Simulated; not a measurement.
# Zr8Ge3Cu, PBE: a self-consistent calculation at fixed positions

Program: an electronic-structure code (development build), plane waves with its own PAW datasets. The cell is a crystal's, with a point defect. It was generated, and needn't be a real material.

## Input

Lengths are in Å, energies in eV and positions fractional. Keys for the starting density, mixing and convergence are left out.

```yaml
crystal:
  lattice:
    - [6.787956, -0.082195, -0.066803]
    - [-0.053032, 4.269177, 0.024984]
    - [-0.079936, 0.046336, 8.088148]
  atoms:
    - { symbol: Zr, position: [0.023028, 0.24595, 0.694165] }
    - { symbol: Zr, position: [0.47828, 0.758811, 0.195218] }
    - { symbol: Zr, position: [0.541958, 0.238479, 0.799266] }
    - { symbol: Zr, position: [0.969267, 0.791846, 0.307578] }
    - { symbol: Ge, position: [0.236974, 0.217469, 0.407713] }
    - { symbol: Ge, position: [0.270927, 0.773714, 0.924773] }
    - { symbol: Cu, position: [0.761724, 0.285666, 0.085668] }
    - { symbol: Ge, position: [0.745222, 0.736311, 0.598195] }
    - { symbol: Zr, position: [0.17344, 0.238754, 0.075932] }
    - { symbol: Zr, position: [0.357553, 0.728452, 0.56954] }
    - { symbol: Zr, position: [0.668532, 0.286412, 0.420416] }
    - { symbol: Zr, position: [0.844399, 0.746097, 0.91358] }
kpoints:
  mp_grid: { grid: [3, 4, 3], shift: [0.0, 0.0, 0.0] }
magnetization:
  spin_polarized: false
scf:
  occupations: { method: fermi_dirac }
  lower_state_search: "off"
hamiltonian:
  pseudopotentials: { kind: paw }
  xc: pbe
basis:
  ecutwfc: 420
```

## Result

- Free energy: -52983.7033 eV per cell, -4415.3086 eV per atom (its zero depends on the PAW datasets)
- Energy extrapolated to zero smearing: -52983.5135 eV per cell
- Valence electrons: 157
- k-points at the start of the run: 19
- Spin: not polarised

Electrons near each atom are the smooth valence density's integral over a sphere (radii in Å: Zr 1.40, Ge 1.40, Cu 1.40). The spheres may overlap, only waves up to 11 Å⁻¹ are summed, and the values aren't ionic charges.

| Atom | Electrons |
|---|---|
| Zr 1 | 10.04 |
| Zr 2 | 10.09 |
| Zr 3 | 10.07 |
| Zr 4 | 10.07 |
| Ge 5 | 13.35 |
| Ge 6 | 13.37 |
| Cu 7 | 18.77 |
| Ge 8 | 13.48 |
| Zr 9 | 10.29 |
| Zr 10 | 10.28 |
| Zr 11 | 10.27 |
| Zr 12 | 10.23 |

Long-wave Fourier components of the smooth valence density, as its integral over the cell times exp(-iG·r), in electrons:

| h k l | d, Å | Re | Im |
|---|---|---|---|
| 0 0 1 | 8.087 | 4.60 | -2.78 |
| 1 0 0 | 6.785 | -0.52 | 7.32 |
| 1 0 -1 | 5.249 | 5.25 | 4.60 |
| 1 0 1 | 5.149 | 3.68 | 1.65 |
| 0 1 0 | 4.268 | 0.19 | -4.73 |
| 0 0 2 | 4.043 | 15.9 | -4.70 |
| 0 1 1 | 3.792 | -11.5 | -4.68 |
| 0 1 -1 | 3.757 | 10.7 | -3.30 |
| 1 -1 0 | 3.653 | -1.99 | -4.51 |
| 1 1 0 | 3.574 | 6.93 | -13.5 |
| 1 0 -2 | 3.504 | -19.6 | -2.51 |
| 1 0 2 | 3.444 | 18.4 | -0.74 |
| 2 0 0 | 3.393 | -32.1 | 3.29 |
| 1 -1 -1 | 3.355 | -21.0 | -3.00 |

This state isn't known to be the ground state.
